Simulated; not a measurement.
# HoO, PBE: a self-consistent calculation at fixed positions

Program: an electronic-structure code (development build), plane waves with its own PAW datasets. The system is an isolated atom, molecule or cluster in a periodic box.

## Input

Lengths are in Å, energies in eV and positions fractional. Keys for the starting density, mixing and convergence are left out.

```yaml
crystal:
  lattice:
    - [9.018433, 0.0, 0.0]
    - [0.0, 7.842413, 0.0]
    - [0.0, 0.0, 8.875493]
  atoms:
    - { symbol: Ho, position: [0.651078, 0.666076, 0.268223] }
    - { symbol: O, position: [0.885875, 0.33998, 0.35569] }
kpoints:
  mp_grid: { grid: [1, 1, 1], shift: [0.0, 0.0, 0.0] }
magnetization:
  spin_polarized: false
scf:
  occupations: { method: fermi_dirac }
  lower_state_search: "off"
hamiltonian:
  pseudopotentials: { kind: paw }
  xc: pbe
basis:
  ecutwfc: 420
```

## Result

- Free energy: -11878.0656 eV per cell, -5939.0328 eV per atom (its zero depends on the PAW datasets)
- Energy extrapolated to zero smearing: -11877.5476 eV per cell
- Valence electrons: 27
- k-points at the start of the run: 1
- Spin: not polarised

Electrons near each atom are the smooth valence density's integral over a sphere (radii in Å: Ho 1.40, O 0.95). The spheres may overlap, only waves up to 11 Å⁻¹ are summed, and the values aren't ionic charges.

| Atom | Electrons |
|---|---|
| Ho 1 | 18.79 |
| O 2 | 5.21 |

Long-wave Fourier components of the smooth valence density, as its integral over the cell times exp(-iG·r), in electrons:

| h k l | d, Å | Re | Im |
|---|---|---|---|
| 1 0 0 | 9.018 | -6.49 | 19.8 |
| 0 0 1 | 8.876 | -6.04 | -24.0 |
| 0 1 0 | 7.842 | -12.8 | 11.1 |
| 1 0 1 | 6.326 | 16.2 | 2.91 |
| 1 0 -1 | 6.326 | -19.4 | -11.1 |
| 1 1 0 | 5.918 | -6.46 | -22.3 |
| 1 -1 0 | 5.918 | 12.1 | 3.36 |
| 0 1 1 | 5.877 | 14.5 | 12.8 |
| 0 1 -1 | 5.877 | -8.49 | -10.2 |
| 1 1 1 | 4.924 | -19.7 | 11.5 |
| 1 1 -1 | 4.924 | 20.2 | -1.11 |
| 1 -1 1 | 4.924 | 4.25 | -13.8 |
| 1 -1 -1 | 4.924 | -1.47 | 11.5 |
| 2 0 0 | 4.509 | -4.63 | -10.4 |

This state isn't known to be the ground state.
